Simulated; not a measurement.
# Pt4Ba4, a composed functional: a self-consistent calculation at fixed positions

Program: an electronic-structure code (development build), plane waves with its own PAW datasets. The cell is a slab in vacuum. It was generated, and needn't be a real material.

## Input

Lengths are in Å, energies in eV and positions fractional. Keys for the starting density, mixing and convergence are left out.

```yaml
crystal:
  lattice:
    - [5.138991, 0.0, 0.0]
    - [-0.013541, -5.347765, 0.0]
    - [0.0, 0.0, 24.39669219]
  atoms:
    - { symbol: Pt, position: [0.422682, 0.006331, 0.47202383] }
    - { symbol: Pt, position: [0.917563, 0.031375, 0.65159211] }
    - { symbol: Pt, position: [0.416946, 0.494518, 0.46720054] }
    - { symbol: Pt, position: [0.941605, 0.515711, 0.64644282] }
    - { symbol: Ba, position: [0.422968, 0.257727, 0.34840789] }
    - { symbol: Ba, position: [0.907761, 0.268827, 0.52851813] }
    - { symbol: Ba, position: [0.934833, 0.744908, 0.40750125] }
    - { symbol: Ba, position: [0.432729, 0.792265, 0.58892581] }
kpoints:
  mp_grid: { grid: [4, 4, 1], shift: [0.5, 0.5, 0.0] }
magnetization:
  spin_polarized: false
scf:
  occupations: { method: fermi_dirac, width: 0.041 }
  lower_state_search: "off"
hamiltonian:
  pseudopotentials: { kind: paw }
  xc: { exchange: { slater: 0.48, rpbe: 0.52 }, correlation: lyp }
efield:
  axis: 3
  dipole_correction: true
basis:
  ecutwfc: 420
```

## Result

- Free energy: -72705.6838 eV per cell, -9088.2105 eV per atom (its zero depends on the PAW datasets)
- Energy extrapolated to zero smearing: -72705.6503 eV per cell
- Valence electrons: 112
- k-points at the start of the run: 8
- Spin: not polarised

Electrons near each atom are the smooth valence density's integral over a sphere (radii in Å: Pt 1.40, Ba 1.40). The spheres may overlap, only waves up to 11 Å⁻¹ are summed, and the values aren't ionic charges.

| Atom | Electrons |
|---|---|
| Pt 1 | 17.00 |
| Pt 2 | 16.81 |
| Pt 3 | 17.00 |
| Pt 4 | 16.81 |
| Ba 5 | 7.34 |
| Ba 6 | 7.42 |
| Ba 7 | 7.38 |
| Ba 8 | 7.40 |

Long-wave Fourier components of the smooth valence density, as the integral over the cell of the density times exp(-iG·r), in electrons:

| h k l | d, Å | Re | Im |
|---|---|---|---|
| 0 0 1 | 24.397 | -88.0 | 15.6 |
| 0 0 2 | 12.198 | 35.3 | -14.6 |
| 0 0 3 | 8.132 | 6.57 | -5.35 |
| 0 0 4 | 6.099 | -13.0 | 30.2 |
| 0 1 0 | 5.348 | 0.22 | -2.75 |
| 0 1 1 | 5.224 | -2.81 | 3.00 |
| 0 1 -1 | 5.224 | 2.98 | -0.42 |
| 1 0 0 | 5.139 | 0.52 | -1.20 |
| 1 0 1 | 5.029 | -5.50 | 30.8 |
| 1 0 -1 | 5.029 | 21.0 | -20.8 |
| 0 1 2 | 4.898 | 2.09 | -1.24 |
| 0 1 -2 | 4.898 | -2.98 | 2.88 |
| 0 0 5 | 4.879 | -8.03 | -41.7 |
| 1 0 2 | 4.736 | -8.64 | -44.4 |

This state isn't known to be the ground state.
